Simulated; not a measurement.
# Ni2Bi4, r2SCAN: a self-consistent calculation at fixed positions

Program: an electronic-structure code (development build), plane waves with its own PAW datasets. The cell is strained, with displaced atoms. It was generated, and needn't be a real material.

## Input

Lengths are in Å, energies in eV and positions fractional. Keys for the starting density, mixing and convergence are left out.

```yaml
crystal:
  lattice:
    - [-0.032286, 3.956293, 0.086874]
    - [6.344216, -2.029305, 0.060094]
    - [0.950886, -0.124728, -5.40197]
  atoms:
    - { symbol: Ni, position: [0.224623, 0.46107, 0.642958] }
    - { symbol: Ni, position: [0.763835, 0.53547, 0.343354] }
    - { symbol: Bi, position: [0.404141, 0.826517, 0.309937] }
    - { symbol: Bi, position: [0.570974, 0.165257, 0.693276] }
    - { symbol: Bi, position: [0.157699, 0.317166, 0.18577] }
    - { symbol: Bi, position: [0.845427, 0.687426, 0.809451] }
kpoints:
  mp_grid: { grid: [5, 3, 4], shift: [0.0, 0.5, 0.0] }
magnetization:
  spin_polarized: false
scf:
  occupations: { method: fermi_dirac }
  lower_state_search: "off"
hamiltonian:
  pseudopotentials: { kind: paw }
  xc: r2scan
basis:
  ecutwfc: 500
```

## Result

- Free energy: -61334.5394 eV per cell, -10222.4232 eV per atom (its zero depends on the PAW datasets)
- Energy extrapolated to zero smearing: -61334.4979 eV per cell
- Valence electrons: 96
- k-points at the start of the run: 31
- Spin: not polarised

Electrons near each atom are the smooth valence density's integral over a sphere (radii in Å: Ni 1.38, Bi 1.40). The spheres may overlap, only waves up to 11 Å⁻¹ are summed, and the values aren't ionic charges.

| Atom | Electrons |
|---|---|
| Ni 1 | 17.82 |
| Ni 2 | 17.85 |
| Bi 3 | 12.90 |
| Bi 4 | 12.87 |
| Bi 5 | 12.88 |
| Bi 6 | 12.86 |

Long-wave Fourier components of the smooth valence density, as its integral over the cell times exp(-iG·r), in electrons:

| h k l | d, Å | Re | Im |
|---|---|---|---|
| 0 1 0 | 6.250 | -30.4 | 0.10 |
| 0 0 1 | 5.413 | -18.8 | -0.61 |
| 0 1 1 | 4.452 | 16.2 | 1.49 |
| 0 1 -1 | 3.807 | 5.89 | -1.48 |
| 1 -1 0 | 3.779 | -2.81 | -0.74 |
| 1 0 0 | 3.760 | -2.28 | -1.28 |
| 1 -1 -1 | 3.237 | 8.27 | -0.45 |
| 0 2 0 | 3.125 | 4.92 | 0.42 |
| 1 0 1 | 3.096 | 8.59 | 1.39 |
| 1 0 -1 | 3.080 | 4.22 | 0.88 |
| 1 -1 1 | 2.976 | 4.08 | -0.80 |
| 0 2 1 | 2.911 | -2.62 | -1.02 |
| 1 -2 0 | 2.881 | -23.4 | -0.40 |
| 1 1 0 | 2.855 | -23.7 | -0.06 |

This state isn't known to be the ground state.
